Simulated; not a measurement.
# SnAlF5, PBE: a self-consistent calculation at fixed positions

Program: an electronic-structure code (development build), plane waves with its own PAW datasets. The cell is a known structure type with other elements put in, then strained and with its atoms displaced. It was generated, and needn't be a real material.

## Input

Lengths are in Å, energies in eV and positions fractional. Keys for the starting density, mixing and convergence are left out.

```yaml
crystal:
  lattice:
    - [0.008742, -0.000206, 3.611097]
    - [3.719233, -3.134157, 1.814693]
    - [3.698315, 3.119704, -1.79676]
  atoms:
    - { symbol: Sn, position: [0.992375, 0.007943, 0.001858] }
    - { symbol: Al, position: [0.002995, 0.504125, 0.502258] }
    - { symbol: F, position: [0.008927, 0.737491, 0.730647] }
    - { symbol: F, position: [0.995701, 0.240275, 0.25176] }
    - { symbol: F, position: [0.488776, 0.497687, 0.485606] }
    - { symbol: F, position: [0.70924, 0.784595, 0.225179] }
    - { symbol: F, position: [0.296957, 0.202103, 0.778537] }
kpoints:
  mp_grid: { grid: [6, 4, 4], shift: [0.0, 0.5, 0.0] }
magnetization:
  spin_polarized: false
scf:
  occupations: { method: fermi_dirac }
  lower_state_search: "off"
hamiltonian:
  pseudopotentials: { kind: paw }
  xc: pbe
basis:
  ecutwfc: 420
```

## Result

- Free energy: -10606.6294 eV per cell, -1515.2328 eV per atom (its zero depends on the PAW datasets)
- Energy extrapolated to zero smearing: -10606.6294 eV per cell
- Valence electrons: 52
- k-points at the start of the run: 48
- Spin: not polarised

Electrons near each atom are the smooth valence density's integral over a sphere (radii in Å: Sn 1.40, Al 1.40, F 0.96). The spheres may overlap, only waves up to 11 Å⁻¹ are summed, and the values aren't ionic charges.

| Atom | Electrons |
|---|---|
| Sn 1 | 12.90 |
| Al 2 | 4.96 |
| F 3 | 6.86 |
| F 4 | 6.90 |
| F 5 | 6.84 |
| F 6 | 6.83 |
| F 7 | 6.82 |

Long-wave Fourier components of the smooth valence density, as its integral over the cell times exp(-iG·r), in electrons:

| h k l | d, Å | Re | Im |
|---|---|---|---|
| 0 1 0 | 4.790 | 6.24 | -0.39 |
| 0 0 1 | 4.772 | 4.38 | -0.70 |
| 0 1 1 | 3.709 | 16.3 | -1.09 |
| 1 1 0 | 3.253 | 2.80 | 0.32 |
| 1 0 -1 | 3.241 | 1.25 | 0.53 |
| 1 1 -1 | 3.127 | 12.8 | 0.01 |
| 1 0 0 | 3.127 | 11.5 | -0.11 |
| 0 1 -1 | 3.127 | 15.5 | -1.14 |
| 1 2 0 | 2.398 | -9.74 | -2.20 |
| 0 2 0 | 2.395 | -6.27 | -2.56 |
| 1 1 1 | 2.393 | -9.15 | -2.00 |
| 1 -1 -1 | 2.388 | -10.8 | 2.38 |
| 0 0 2 | 2.386 | -6.98 | -0.14 |
| 1 0 -2 | 2.384 | -7.86 | 2.14 |

This state isn't known to be the ground state.
